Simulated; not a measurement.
# HoGa2Co3, r2SCAN: a self-consistent calculation at fixed positions

Program: an electronic-structure code (development build), plane waves with its own PAW datasets. The cell is a known structure type with other elements put in, at an estimated volume. It was generated, and needn't be a real material.

## Input

Lengths are in Å, energies in eV and positions fractional. Keys for the starting density, mixing and convergence are left out.

```yaml
crystal:
  lattice:
    - [5.484244, 0.0, 0.0]
    - [-2.742122, 4.749499, 0.0]
    - [0.0, 0.0, 3.285316]
  atoms:
    - { symbol: Ho, position: [0.0, 0.0, 0.0] }
    - { symbol: Ga, position: [0.3333, 0.6667, 0.0] }
    - { symbol: Ga, position: [0.6666, 0.3333, 0.0] }
    - { symbol: Co, position: [0.5, 0.0, 0.5] }
    - { symbol: Co, position: [0.5, 0.5, 0.5] }
    - { symbol: Co, position: [0.0, 0.5, 0.5] }
kpoints:
  mp_grid: { grid: [4, 4, 6], shift: [0.0, 0.0, 0.5] }
magnetization:
  spin_polarized: false
scf:
  occupations: { method: gaussian, width: 0.028 }
  lower_state_search: standard
hamiltonian:
  pseudopotentials: { kind: paw }
  xc: r2scan
basis:
  ecutwfc: 500
```

## Result

- Free energy: -34303.1641 eV per cell, -5717.1940 eV per atom (its zero depends on the PAW datasets)
- Energy extrapolated to zero smearing: -34303.1547 eV per cell
- Valence electrons: 98
- k-points at the start of the run: 48 (the crystal's symmetry wasn't imposed)
- Spin: not polarised

Electrons near each atom are the smooth valence density's integral over a sphere (radii in Å: Ho 1.40, Ga 1.40, Co 1.39). The spheres may overlap, only waves up to 11 Å⁻¹ are summed, and the values aren't ionic charges.

| Atom | Electrons |
|---|---|
| Ho 1 | 18.89 |
| Ga 2 | 12.81 |
| Ga 3 | 12.81 |
| Co 4 | 17.00 |
| Co 5 | 17.00 |
| Co 6 | 17.01 |

Long-wave Fourier components of the smooth valence density, as its integral over the cell times exp(-iG·r), in electrons:

| h k l | d, Å | Re | Im |
|---|---|---|---|
| 0 1 0 | 4.750 | -8.92 | 0.00 |
| 1 0 0 | 4.750 | -8.92 | 0.00 |
| 1 -1 0 | 4.750 | -8.93 | 0.00 |
| 0 0 1 | 3.285 | -6.25 | 0.00 |
| 1 1 0 | 2.742 | 17.8 | 0.01 |
| 1 -2 0 | 2.742 | 17.8 | 0.01 |
| 2 -1 0 | 2.742 | 17.8 | 0.01 |
| 0 1 1 | 2.702 | 15.9 | 0.00 |
| 0 1 -1 | 2.702 | 15.9 | 0.00 |
| 1 0 1 | 2.702 | 15.9 | 0.00 |
| 1 0 -1 | 2.702 | 15.9 | 0.00 |
| 1 -1 1 | 2.702 | 15.9 | 0.00 |
| 1 -1 -1 | 2.702 | 15.9 | 0.00 |
| 0 2 0 | 2.375 | 36.1 | 0.00 |

This state isn't known to be the ground state.
